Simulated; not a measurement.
# H2Ta2Nd2, PBEsol: a self-consistent calculation at fixed positions

Program: an electronic-structure code (development build), plane waves with its own PAW datasets. The cell is a known structure type with other elements put in, at an estimated volume. It was generated, and needn't be a real material.

## Input

Lengths are in Å, energies in eV and positions fractional. Keys for the starting density, mixing and convergence are left out.

```yaml
crystal:
  lattice:
    - [1.809175, 3.133582, 0.0]
    - [-1.809175, 3.133582, 0.0]
    - [-1.809175, 1.044524, 8.851195]
  atoms:
    - { symbol: H, position: [0.198, 0.604, 0.594] }
    - { symbol: H, position: [0.802, 0.396, 0.406] }
    - { symbol: Ta, position: [0.3893, 0.2214, 0.1679] }
    - { symbol: Ta, position: [0.6107, 0.7786, 0.8321] }
    - { symbol: Nd, position: [0.11723, 0.76554, 0.35169] }
    - { symbol: Nd, position: [0.88277, 0.23446, 0.64831] }
kpoints:
  mp_grid: { grid: [6, 6, 2], shift: [0.0, 0.0, 0.0] }
magnetization:
  spin_polarized: false
scf:
  occupations: { method: fermi_dirac }
  lower_state_search: "off"
hamiltonian:
  pseudopotentials: { kind: paw }
  xc: pbesol
basis:
  ecutwfc: 420
```

## Result

- Free energy: -34108.5569 eV per cell, -5684.7595 eV per atom (its zero depends on the PAW datasets)
- Energy extrapolated to zero smearing: -34108.2198 eV per cell
- Valence electrons: 56
- k-points at the start of the run: 26
- Spin: not polarised

Electrons near each atom are the smooth valence density's integral over a sphere (radii in Å: H 0.66, Ta 1.40, Nd 1.40). The spheres may overlap, only waves up to 11 Å⁻¹ are summed, and the values aren't ionic charges.

| Atom | Electrons |
|---|---|
| H 1 | 0.71 |
| H 2 | 0.71 |
| Ta 3 | 11.22 |
| Ta 4 | 11.22 |
| Nd 5 | 12.18 |
| Nd 6 | 12.18 |

Long-wave Fourier components of the smooth valence density, as its integral over the cell times exp(-iG·r), in electrons:

| h k l | d, Å | Re | Im |
|---|---|---|---|
| 0 0 1 | 8.851 | -4.98 | 0.00 |
| 0 0 2 | 4.426 | -14.6 | 0.00 |
| 0 1 1 | 3.112 | 0.14 | 0.00 |
| 1 0 0 | 3.112 | 0.14 | 0.00 |
| 1 1 0 | 3.112 | 0.14 | 0.00 |
| 0 1 0 | 3.050 | 2.69 | 0.00 |
| 1 0 -1 | 3.050 | 2.69 | 0.00 |
| 1 1 1 | 3.050 | 2.69 | 0.00 |
| 0 0 3 | 2.950 | -0.32 | 0.00 |
| 0 1 2 | 2.834 | -22.8 | 0.00 |
| 1 0 1 | 2.834 | -22.8 | 0.00 |
| 1 1 -1 | 2.834 | -22.8 | 0.00 |
| 0 1 -1 | 2.699 | 2.43 | 0.00 |
| 1 0 -2 | 2.699 | 2.43 | 0.00 |

This state isn't known to be the ground state.
